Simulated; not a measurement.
# Ag3SI, PBE: a self-consistent calculation at fixed positions

Program: an electronic-structure code (development build), plane waves with its own PAW datasets. The cell is disordered. It was generated, and needn't be a real material.

## Input

Lengths are in Å, energies in eV and positions fractional. Keys for the starting density, mixing and convergence are left out.

```yaml
crystal:
  lattice:
    - [5.29058, -0.101405, -0.020692]
    - [0.832358, 5.249957, -0.424005]
    - [-0.502181, -0.675925, 4.758436]
  atoms:
    - { symbol: Ag, position: [0.344939, 0.096475, 0.522004] }
    - { symbol: Ag, position: [0.697806, 0.939008, 0.028165] }
    - { symbol: Ag, position: [0.467022, 0.512888, 0.228003] }
    - { symbol: S, position: [0.192497, 0.877246, 0.93792] }
    - { symbol: I, position: [0.832859, 0.360462, 0.74652] }
kpoints:
  mp_grid: { grid: [4, 4, 4], shift: [0.5, 0.5, 0.0] }
magnetization:
  spin_polarized: false
scf:
  occupations: { method: fermi_dirac }
  lower_state_search: "off"
hamiltonian:
  pseudopotentials: { kind: paw }
  xc: pbe
basis:
  ecutwfc: 420
```

## Result

- Free energy: -31185.9379 eV per cell, -6237.1876 eV per atom (its zero depends on the PAW datasets)
- Energy extrapolated to zero smearing: -31185.9312 eV per cell
- Valence electrons: 80
- k-points at the start of the run: 32
- Spin: not polarised

Electrons near each atom are the smooth valence density's integral over a sphere (radii in Å: Ag 1.40, S 1.32, I 1.40). The spheres may overlap, only waves up to 11 Å⁻¹ are summed, and the values aren't ionic charges.

| Atom | Electrons |
|---|---|
| Ag 1 | 17.86 |
| Ag 2 | 17.90 |
| Ag 3 | 17.83 |
| S 4 | 5.12 |
| I 5 | 15.02 |

Long-wave Fourier components of the smooth valence density, as its integral over the cell times exp(-iG·r), in electrons:

| h k l | d, Å | Re | Im |
|---|---|---|---|
| 1 0 0 | 5.226 | -21.9 | 6.39 |
| 0 1 0 | 5.151 | 6.66 | -9.35 |
| 0 0 1 | 4.687 | 5.80 | -1.25 |
| 0 1 -1 | 3.925 | -9.61 | 9.54 |
| 1 1 0 | 3.904 | -1.10 | -5.32 |
| 1 0 -1 | 3.629 | 10.3 | 1.55 |
| 1 -1 0 | 3.471 | 1.72 | -1.02 |
| 1 1 -1 | 3.398 | -6.84 | 22.9 |
| 1 0 1 | 3.365 | -5.13 | 39.3 |
| 0 1 1 | 3.138 | 11.7 | 20.5 |
| 1 -1 1 | 2.931 | 11.4 | 0.91 |
| 1 1 1 | 2.715 | 19.1 | 4.73 |
| 1 -1 -1 | 2.667 | -7.57 | 41.8 |
| 2 0 0 | 2.613 | -8.70 | 14.5 |

This state isn't known to be the ground state.
